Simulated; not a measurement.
# Ti2In2Au4CaS, PBE: a self-consistent calculation at fixed positions

Program: an electronic-structure code (development build), plane waves with its own PAW datasets. The cell is a stack of two films. It was generated, and needn't be a real material.

## Input

Lengths are in Å, energies in eV and positions fractional. Keys for the starting density, mixing and convergence are left out.

```yaml
crystal:
  lattice:
    - [4.470855, 0.038984, -0.017763]
    - [-0.055132, -6.079744, 0.311259]
    - [-0.030881, -0.382631, 7.651947]
  atoms:
    - { symbol: Ti, position: [0.236742, 0.77157, 0.22024] }
    - { symbol: Ti, position: [0.676986, 0.218009, 0.561321] }
    - { symbol: In, position: [0.25668, 0.321087, 0.166466] }
    - { symbol: In, position: [0.737528, 0.81238, 0.522714] }
    - { symbol: Au, position: [0.728753, 0.57743, 0.18038] }
    - { symbol: Au, position: [0.199354, 0.002275, 0.558359] }
    - { symbol: Au, position: [0.71248, 0.045359, 0.180085] }
    - { symbol: Au, position: [0.243194, 0.529403, 0.497305] }
    - { symbol: Ca, position: [0.280313, 0.643097, 0.875771] }
    - { symbol: S, position: [0.288207, 0.204308, 0.815256] }
kpoints:
  mp_grid: { grid: [4, 3, 3], shift: [0.0, 0.0, 0.0] }
magnetization:
  spin_polarized: false
scf:
  occupations: { method: fermi_dirac }
  lower_state_search: "off"
hamiltonian:
  pseudopotentials: { kind: paw }
  xc: pbe
basis:
  ecutwfc: 420
```

## Result

- Free energy: -71511.4181 eV per cell, -7151.1418 eV per atom (its zero depends on the PAW datasets)
- Energy extrapolated to zero smearing: -71511.3089 eV per cell
- Valence electrons: 142
- k-points at the start of the run: 19
- Spin: not polarised

Electrons near each atom are the smooth valence density's integral over a sphere (radii in Å: Ti 1.40, In 1.40, Au 1.40, Ca 1.40, S 1.32). The spheres may overlap, only waves up to 11 Å⁻¹ are summed, and the values aren't ionic charges.

| Atom | Electrons |
|---|---|
| Ti 1 | 11.12 |
| Ti 2 | 10.88 |
| In 3 | 11.69 |
| In 4 | 11.88 |
| Au 5 | 18.04 |
| Au 6 | 18.23 |
| Au 7 | 17.91 |
| Au 8 | 18.00 |
| Ca 9 | 8.54 |
| S 10 | 5.30 |

Long-wave Fourier components of the smooth valence density, as its integral over the cell times exp(-iG·r), in electrons:

| h k l | d, Å | Re | Im |
|---|---|---|---|
| 0 0 1 | 7.622 | -24.4 | -29.9 |
| 0 1 0 | 6.056 | 0.69 | 8.09 |
| 0 1 1 | 4.993 | -3.26 | 4.02 |
| 0 1 -1 | 4.524 | -14.8 | -8.65 |
| 1 0 0 | 4.470 | -7.11 | -11.9 |
| 1 0 -1 | 3.867 | -20.8 | 7.17 |
| 1 0 1 | 3.845 | 12.9 | 12.4 |
| 0 0 2 | 3.811 | 6.46 | -40.5 |
| 1 -1 0 | 3.627 | 1.00 | 7.93 |
| 1 1 0 | 3.567 | 3.02 | 15.6 |
| 0 1 2 | 3.383 | -7.02 | -11.2 |
| 1 -1 -1 | 3.362 | -4.88 | 1.84 |
| 1 1 1 | 3.300 | -0.43 | 1.41 |
| 1 -1 1 | 3.194 | 4.35 | 0.74 |

This state isn't known to be the ground state.
